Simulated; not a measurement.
# Ni3Se2Pb2S, HSE06: a self-consistent calculation at fixed positions

Program: an electronic-structure code (development build), plane waves with its own PAW datasets. The cell is a crystal's, with a point defect. It was generated, and needn't be a real material.

## Input

Lengths are in Å, energies in eV and positions fractional. Keys for the starting density, mixing and convergence are left out.

```yaml
crystal:
  lattice:
    - [3.024212, 4.998869, 0.05148]
    - [-2.819082, 4.880437, -0.054603]
    - [0.021563, -3.294631, 4.839078]
  atoms:
    - { symbol: Ni, position: [0.00228, 0.000606, 0.500437] }
    - { symbol: Ni, position: [0.504629, 0.997478, 0.503967] }
    - { symbol: Ni, position: [0.008479, 0.495465, 0.501947] }
    - { symbol: Se, position: [0.277372, 0.282022, 0.840863] }
    - { symbol: Se, position: [0.717772, 0.714798, 0.153153] }
    - { symbol: Pb, position: [0.496106, 0.501246, 0.500163] }
    - { symbol: Pb, position: [0.997777, 0.995852, 0.000719] }
    - { symbol: S, position: [0.499385, 0.510456, 0.13005] }
kpoints:
  mp_grid: { grid: [2, 2, 2], shift: [0, 0, 0] }
magnetization:
  spin_polarized: false
scf:
  occupations: { method: gaussian, width: 0.0116 }
hamiltonian:
  pseudopotentials: { kind: paw }
  xc: hse06
basis:
  ecutwfc: 420
```

## Result

The hybrid ran on the mesh above. Its free energy and density were then corrected to a 4×4×4 mesh, by adding the change that a PBE run showed between the two meshes.

- Free energy: -53171.0899 eV per cell, -6646.3862 eV per atom (its zero depends on the PAW datasets)
- Valence electrons: 120
- k-points at the start of the run: 8
- Spin: not polarised

Electrons near each atom are the smooth valence density's integral over a sphere (radii in Å: Ni 1.38, Se 1.40, Pb 1.40, S 1.32). The spheres may overlap, only waves up to 11 Å⁻¹ are summed, and the values aren't ionic charges.

| Atom | Electrons |
|---|---|
| Ni 1 | 17.69 |
| Ni 2 | 17.78 |
| Ni 3 | 17.73 |
| Se 4 | 15.81 |
| Se 5 | 15.56 |
| Pb 6 | 12.28 |
| Pb 7 | 11.95 |
| S 8 | 6.58 |

Long-wave Fourier components of the smooth valence density, as its integral over the cell times exp(-iG·r), in electrons:

| h k l | d, Å | Re | Im |
|---|---|---|---|
| 1 0 0 | 4.874 | 6.72 | -0.81 |
| 0 0 1 | 4.836 | -30.3 | -2.22 |
| 1 1 -1 | 4.676 | 13.8 | 3.36 |
| 0 1 0 | 4.628 | 6.19 | 0.31 |
| 0 1 -1 | 4.143 | -22.5 | -2.11 |
| 1 0 -1 | 4.121 | -22.0 | -1.49 |
| 1 1 0 | 4.078 | -15.7 | 0.03 |
| 1 0 1 | 3.004 | 14.8 | 3.03 |
| 1 1 -2 | 2.925 | 16.0 | 2.16 |
| 2 1 -1 | 2.918 | 20.4 | -0.83 |
| 1 -1 0 | 2.918 | 24.7 | 2.00 |
| 0 1 1 | 2.879 | 13.9 | 2.78 |
| 1 2 -1 | 2.818 | 19.7 | -0.19 |
| 1 -1 1 | 2.540 | 24.1 | -3.21 |

This state isn't known to be the ground state.
